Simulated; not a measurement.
# Pd5I2Al, r2SCAN: a self-consistent calculation at fixed positions

Program: an electronic-structure code (development build), plane waves with its own PAW datasets. The cell is strained, with displaced atoms. It was generated, and needn't be a real material.

## Input

Lengths are in Å, energies in eV and positions fractional. Keys for the starting density, mixing and convergence are left out.

```yaml
crystal:
  lattice:
    - [0.086156, 4.117166, -0.027905]
    - [4.107443, 0.086156, -0.005258]
    - [2.109489, 2.169011, -9.689109]
  atoms:
    - { symbol: Pd, position: [0.987788, 0.998261, 0.007761] }
    - { symbol: I, position: [0.19789, 0.171868, 0.662767] }
    - { symbol: I, position: [0.810818, 0.80577, 0.365367] }
    - { symbol: Pd, position: [0.599153, 0.091757, 0.834523] }
    - { symbol: Pd, position: [0.083062, 0.563435, 0.826187] }
    - { symbol: Pd, position: [0.407591, 0.92393, 0.184186] }
    - { symbol: Pd, position: [0.903134, 0.400181, 0.179153] }
    - { symbol: Al, position: [0.496933, 0.48438, 0.997793] }
kpoints:
  mp_grid: { grid: [5, 5, 2], shift: [0.0, 0.5, 0.0] }
magnetization:
  spin_polarized: false
scf:
  occupations: { method: fermi_dirac }
  lower_state_search: "off"
hamiltonian:
  pseudopotentials: { kind: paw }
  xc: r2scan
basis:
  ecutwfc: 500
```

## Result

- Free energy: -50528.3096 eV per cell, -6316.0387 eV per atom (its zero depends on the PAW datasets)
- Energy extrapolated to zero smearing: -50528.2716 eV per cell
- Valence electrons: 127
- k-points at the start of the run: 26
- Spin: not polarised

Electrons near each atom are the smooth valence density's integral over a sphere (radii in Å: Pd 1.40, I 1.40, Al 1.40). The spheres may overlap, only waves up to 11 Å⁻¹ are summed, and the values aren't ionic charges.

| Atom | Electrons |
|---|---|
| Pd 1 | 17.52 |
| I 2 | 15.24 |
| I 3 | 15.15 |
| Pd 4 | 17.53 |
| Pd 5 | 17.54 |
| Pd 6 | 17.41 |
| Pd 7 | 17.41 |
| Al 8 | 2.21 |

Long-wave Fourier components of the smooth valence density, as its integral over the cell times exp(-iG·r), in electrons:

| h k l | d, Å | Re | Im |
|---|---|---|---|
| 0 0 1 | 9.672 | 31.7 | -0.32 |
| 0 0 2 | 4.836 | -26.9 | 2.66 |
| 1 0 1 | 4.035 | 25.7 | 1.39 |
| 0 1 1 | 4.017 | 25.3 | -5.71 |
| 0 1 0 | 4.014 | 22.8 | -3.26 |
| 1 0 0 | 4.013 | 21.9 | 2.34 |
| 1 0 2 | 3.490 | -11.4 | 4.17 |
| 0 1 2 | 3.466 | -9.20 | 1.84 |
| 0 1 -1 | 3.459 | -9.71 | -2.63 |
| 1 0 -1 | 3.447 | -8.84 | 0.26 |
| 0 0 3 | 3.224 | -15.9 | -1.60 |
| 1 1 1 | 2.969 | -14.2 | -0.64 |
| 1 1 2 | 2.847 | -17.2 | 2.00 |
| 1 -1 0 | 2.847 | -14.0 | -0.22 |

This state isn't known to be the ground state.
